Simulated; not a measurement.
# N2AgCr, a composed functional: a self-consistent calculation at fixed positions

Program: an electronic-structure code (development build), plane waves with its own PAW datasets. The cell is a known structure type with other elements put in, at an estimated volume. It was generated, and needn't be a real material.

## Input

Lengths are in Å, energies in eV and positions fractional. Keys for the starting density, mixing and convergence are left out.

```yaml
crystal:
  lattice:
    - [1.467897, 2.542471, 0.0]
    - [-1.467897, 2.542471, 0.0]
    - [0.0, -1.694977, 6.062254]
  atoms:
    - { symbol: "N", position: [0.125, 0.125, 0.375] }
    - { symbol: "N", position: [0.875, 0.875, 0.625] }
    - { symbol: Ag, position: [0.0, 0.0, 0.0] }
    - { symbol: Cr, position: [0.5, 0.5, 0.5] }
kpoints:
  mp_grid: { grid: [5, 5, 2], shift: [0, 0, 0] }
magnetization:
  spin_polarized: false
scf:
  occupations: { method: fermi_dirac }
hamiltonian:
  pseudopotentials: { kind: paw }
  xc:
    exchange: pbe
    correlation: pbe
    exx: { coeff: 0.156, omega: 0.292 }
basis:
  ecutwfc: 420
```

## Result

The hybrid ran on the mesh above. Its free energy and density were then corrected to a 7×7×3 mesh, by adding the change that a PBE run showed between the two meshes.

- Free energy: -11734.0837 eV per cell, -2933.5209 eV per atom (its zero depends on the PAW datasets)
- Valence electrons: 43
- k-points at the start of the run: 18
- Spin: not polarised

Electrons near each atom are the smooth valence density's integral over a sphere (radii in Å: N 1.02, Ag 1.40, Cr 1.40). The spheres may overlap, only waves up to 11 Å⁻¹ are summed, and the values aren't ionic charges.

| Atom | Electrons |
|---|---|
| N 1 | 5.06 |
| N 2 | 5.06 |
| Ag 3 | 18.03 |
| Cr 4 | 15.53 |

Long-wave Fourier components of the smooth valence density, as its integral over the cell times exp(-iG·r), in electrons:

| h k l | d, Å | Re | Im |
|---|---|---|---|
| 0 0 1 | 6.062 | -1.88 | 0.00 |
| 0 0 2 | 3.031 | 22.0 | 0.00 |
| 0 1 0 | 2.518 | 6.83 | 0.00 |
| 1 0 0 | 2.518 | 6.83 | 0.00 |
| 1 1 -1 | 2.518 | 6.82 | 0.00 |
| 0 1 -1 | 2.449 | 18.6 | 0.00 |
| 1 0 -1 | 2.449 | 18.6 | 0.00 |
| 1 1 0 | 2.449 | 18.6 | 0.00 |
| 0 1 1 | 2.219 | 11.9 | 0.00 |
| 1 0 1 | 2.219 | 11.9 | 0.00 |
| 1 1 -2 | 2.219 | 11.9 | 0.00 |
| 0 1 -2 | 2.084 | -1.08 | 0.00 |
| 1 0 -2 | 2.084 | -1.08 | 0.00 |
| 1 1 1 | 2.084 | -1.07 | 0.00 |

This state isn't known to be the ground state.
